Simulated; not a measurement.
# Sr2Ti2O6, PBE +U: a self-consistent calculation at fixed positions

Program: an electronic-structure code (development build), plane waves with its own PAW datasets. The cell matches entry 1512124 of the Crystallography Open Database, at 0.997 times its volume per atom.

## Input

Lengths are in Å, energies in eV and positions fractional. Keys for the starting density, mixing and convergence are left out.

```yaml
crystal:
  lattice:
    - [7.78934861, 0.0, 0.0]
    - [0.0, 3.8946743, 0.0]
    - [0.0, 0.0, 3.8946743]
  atoms:
    - { symbol: Sr, position: [0.25, 0.5, 0.5] }
    - { symbol: Sr, position: [0.75, 0.5, 0.5] }
    - { symbol: Ti, position: [0.0, 0.0, 0.0] }
    - { symbol: Ti, position: [0.5, 0.0, 0.0] }
    - { symbol: O, position: [0.25, 0.0, 0.0] }
    - { symbol: O, position: [0.75, 0.0, 0.0] }
    - { symbol: O, position: [0.0, 0.5, 0.0] }
    - { symbol: O, position: [0.5, 0.5, 0.0] }
    - { symbol: O, position: [0.0, 0.0, 0.5] }
    - { symbol: O, position: [0.5, 0.0, 0.5] }
kpoints:
  mp_grid: { grid: [3, 5, 5], shift: [0.0, 0.0, 0.0] }
magnetization:
  spin_polarized: false
scf:
  occupations: { method: fermi_dirac }
hamiltonian:
  pseudopotentials: { kind: paw }
  xc: pbe
  hubbard:
    projectors: all-electron-ortho-atomic
    sites: [{ species: Ti, l: d, u_eff: 1.42 }]
basis:
  ecutwfc: 420
```

## Result

- Free energy: -15506.3667 eV per cell, -1550.6367 eV per atom (its zero depends on the PAW datasets)
- Energy extrapolated to zero smearing: -15506.3667 eV per cell
- Valence electrons: 80
- k-points at the start of the run: 12
- Spin: not polarised

Electrons near each atom are the smooth valence density's integral over a sphere (radii in Å: Sr 1.40, Ti 1.40, O 0.95). The spheres may overlap, only waves up to 11 Å⁻¹ are summed, and the values aren't ionic charges.

| Atom | Electrons |
|---|---|
| Sr 1 | 8.07 |
| Sr 2 | 8.07 |
| Ti 3 | 12.09 |
| Ti 4 | 12.09 |
| O 5 | 5.75 |
| O 6 | 5.75 |
| O 7 | 5.75 |
| O 8 | 5.75 |
| O 9 | 5.75 |
| O 10 | 5.75 |

Eigenvalues of the Hubbard occupation matrices (for one spin):

- Ti 3 3d: 0.19 0.19 0.19 0.30 0.30
- Ti 4 3d: 0.19 0.19 0.19 0.30 0.30

Long-wave Fourier components of the smooth valence density, as its integral over the cell times exp(-iG·r), in electrons:

| h k l | d, Å | Re | Im |
|---|---|---|---|
| 2 0 0 | 3.895 | 15.2 | 0.00 |
| 0 0 1 | 3.895 | 15.2 | 0.00 |
| 0 1 0 | 3.895 | 15.2 | 0.00 |
| 2 0 1 | 2.754 | 13.1 | 0.00 |
| 2 0 -1 | 2.754 | 13.1 | 0.00 |
| 2 1 0 | 2.754 | 13.1 | 0.00 |
| 2 -1 0 | 2.754 | 13.1 | 0.00 |
| 0 1 1 | 2.754 | 13.1 | 0.00 |
| 0 1 -1 | 2.754 | 13.1 | 0.00 |
| 2 1 1 | 2.249 | -16.3 | 0.00 |
| 2 1 -1 | 2.249 | -16.3 | 0.00 |
| 2 -1 1 | 2.249 | -16.3 | 0.00 |
| 2 -1 -1 | 2.249 | -16.3 | 0.00 |
| 4 0 0 | 1.947 | 31.1 | 0.00 |

This state isn't known to be the ground state.
